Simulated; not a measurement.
# Co2Sb2S2, B3LYP: a self-consistent calculation at fixed positions

Program: an electronic-structure code (development build), plane waves with its own PAW datasets. The cell is strained, with displaced atoms. It was generated, and needn't be a real material.

## Input

Lengths are in Å, energies in eV and positions fractional. Keys for the starting density, mixing and convergence are left out.

```yaml
crystal:
  lattice:
    - [4.943488, -0.127448, -0.050853]
    - [-0.153053, 5.922803, 0.128105]
    - [-0.037652, 0.078982, 3.6449]
  atoms:
    - { symbol: Co, position: [0.244797, 0.976357, 0.917466], spin: 3.0 }
    - { symbol: Co, position: [0.68277, 0.455122, 0.528547], spin: -3.0 }
    - { symbol: Sb, position: [0.977211, 0.376761, 0.983952] }
    - { symbol: Sb, position: [0.946385, 0.894752, 0.500045] }
    - { symbol: S, position: [0.399232, 0.668755, 0.025554] }
    - { symbol: S, position: [0.593567, 0.131531, 0.529694] }
kpoints:
  mp_grid: { grid: [4, 3, 5], shift: [0, 0, 0] }
magnetization:
  spin_polarized: true
scf:
  occupations: { method: fermi_dirac, width: 0.0131 }
hamiltonian:
  pseudopotentials: { kind: paw }
  xc: b3lyp
basis:
  ecutwfc: 420
```

## Result

- Free energy: -25073.3000 eV per cell, -4178.8833 eV per atom (its zero depends on the PAW datasets)
- Energy extrapolated to zero smearing: -25073.3000 eV per cell
- Valence electrons: 76
- k-points at the start of the run: 31
- Spin: collinear, with every site's spin moment under 0.01 μB

Electrons near each atom are the smooth valence density's integral over a sphere (radii in Å: Co 1.39, Sb 1.40, S 1.32). The spheres may overlap, only waves up to 11 Å⁻¹ are summed, and the values aren't ionic charges.

| Atom | Electrons |
|---|---|
| Co 1 | 17.40 |
| Co 2 | 17.37 |
| Sb 3 | 13.28 |
| Sb 4 | 13.48 |
| S 5 | 5.53 |
| S 6 | 5.88 |

Long-wave Fourier components of the smooth valence density, as its integral over the cell times exp(-iG·r), in electrons:

| h k l | d, Å | Re | Im |
|---|---|---|---|
| 0 1 0 | 5.913 | 2.29 | -2.41 |
| 1 0 0 | 4.938 | 10.2 | 4.14 |
| 1 -1 0 | 3.889 | -2.20 | -22.4 |
| 1 1 0 | 3.699 | 13.5 | -21.8 |
| 0 0 1 | 3.642 | -1.65 | 10.5 |
| 0 1 1 | 3.161 | 7.45 | 1.72 |
| 0 1 -1 | 3.044 | 5.43 | -6.33 |
| 1 0 -1 | 2.958 | 2.30 | -26.9 |
| 0 2 0 | 2.956 | 23.4 | 22.9 |
| 1 0 1 | 2.905 | 9.33 | -26.4 |
| 1 -1 -1 | 2.717 | -23.1 | 12.8 |
| 1 1 1 | 2.611 | -4.89 | -15.0 |
| 1 -1 1 | 2.603 | -6.80 | 9.50 |
| 1 -2 0 | 2.595 | 5.21 | -16.5 |

This state isn't known to be the ground state. A hybrid can settle in a wrong state on a partly filled d or f shell, so these values are doubtful.
